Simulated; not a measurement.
# TeClS3Ru3, PBE with spin-orbit coupling: a self-consistent calculation at fixed positions

Program: an electronic-structure code (development build), plane waves with its own PAW datasets. The cell is a known structure type with other elements put in, at an estimated volume. It was generated, and needn't be a real material.

## Input

Lengths are in Å, energies in eV and positions fractional. Keys for the starting density, mixing and convergence are left out.

```yaml
crystal:
  lattice:
    - [3.663671, 2.115224, 3.451148]
    - [-3.663671, 2.115224, 3.451148]
    - [0.0, -4.230448, 3.451148]
  atoms:
    - { symbol: Te, position: [0.25, 0.25, 0.25] }
    - { symbol: Cl, position: [0.5705, 0.5705, 0.5705] }
    - { symbol: S, position: [0.97437, 0.46562, 0.97437] }
    - { symbol: S, position: [0.97437, 0.97437, 0.46562] }
    - { symbol: S, position: [0.46562, 0.97437, 0.97437] }
    - { symbol: Ru, position: [0.76984, 0.19811, 0.76984], spin: 2, spin_axis: [0.0, -0.77487, 0.63213] }
    - { symbol: Ru, position: [0.76984, 0.76984, 0.19811], spin: 2, spin_axis: [0.0, -0.77487, 0.63213] }
    - { symbol: Ru, position: [0.19811, 0.76984, 0.76984], spin: 2, spin_axis: [0.0, -0.77487, 0.63213] }
kpoints:
  mp_grid: { grid: [4, 4, 4], shift: [0.0, 0.0, 0.0] }
magnetization:
  noncollinear: true
  spin_orbit: true
scf:
  occupations: { method: fermi_dirac }
hamiltonian:
  pseudopotentials: { kind: paw_fr }
  xc: pbe
basis:
  ecutwfc: 420
```

## Result

- Free energy: -28407.3964 eV per cell, -3550.9246 eV per atom (its zero depends on the PAW datasets)
- Energy extrapolated to zero smearing: -28407.3018 eV per cell
- Valence electrons: 89
- k-points at the start of the run: 36
- Spin: spinor wavefunctions, with every site's spin moment under 0.01 μB

Electrons near each atom are the smooth valence density's integral over a sphere (radii in Å: Te 1.40, Cl 1.28, S 1.32, Ru 1.40). The spheres may overlap, only waves up to 11 Å⁻¹ are summed, and the values aren't ionic charges.

| Atom | Electrons |
|---|---|
| Te 1 | 14.23 |
| Cl 2 | 6.35 |
| S 3 | 5.70 |
| S 4 | 5.70 |
| S 5 | 5.70 |
| Ru 6 | 15.22 |
| Ru 7 | 15.22 |
| Ru 8 | 15.22 |

Long-wave Fourier components of the smooth valence density, as its integral over the cell times exp(-iG·r), in electrons:

| h k l | d, Å | Re | Im |
|---|---|---|---|
| 0 0 1 | 5.410 | 7.24 | 3.81 |
| 1 0 0 | 5.410 | 7.24 | 3.81 |
| 0 1 0 | 5.410 | 7.24 | 3.81 |
| 1 1 0 | 4.011 | 0.00 | 2.55 |
| 1 0 1 | 4.011 | 0.00 | 2.55 |
| 0 1 1 | 4.011 | 0.00 | 2.55 |
| 0 1 -1 | 3.664 | 2.86 | 0.00 |
| 1 0 -1 | 3.664 | 2.86 | 0.00 |
| 1 -1 0 | 3.664 | 2.86 | 0.00 |
| 1 1 1 | 3.451 | -11.6 | 41.7 |
| 1 1 -1 | 3.034 | -9.91 | -35.9 |
| 1 -1 1 | 3.034 | -9.91 | -35.9 |
| 1 -1 -1 | 3.034 | -9.91 | 35.9 |
| 0 0 2 | 2.705 | -24.5 | -1.08 |

This state isn't known to be the ground state.
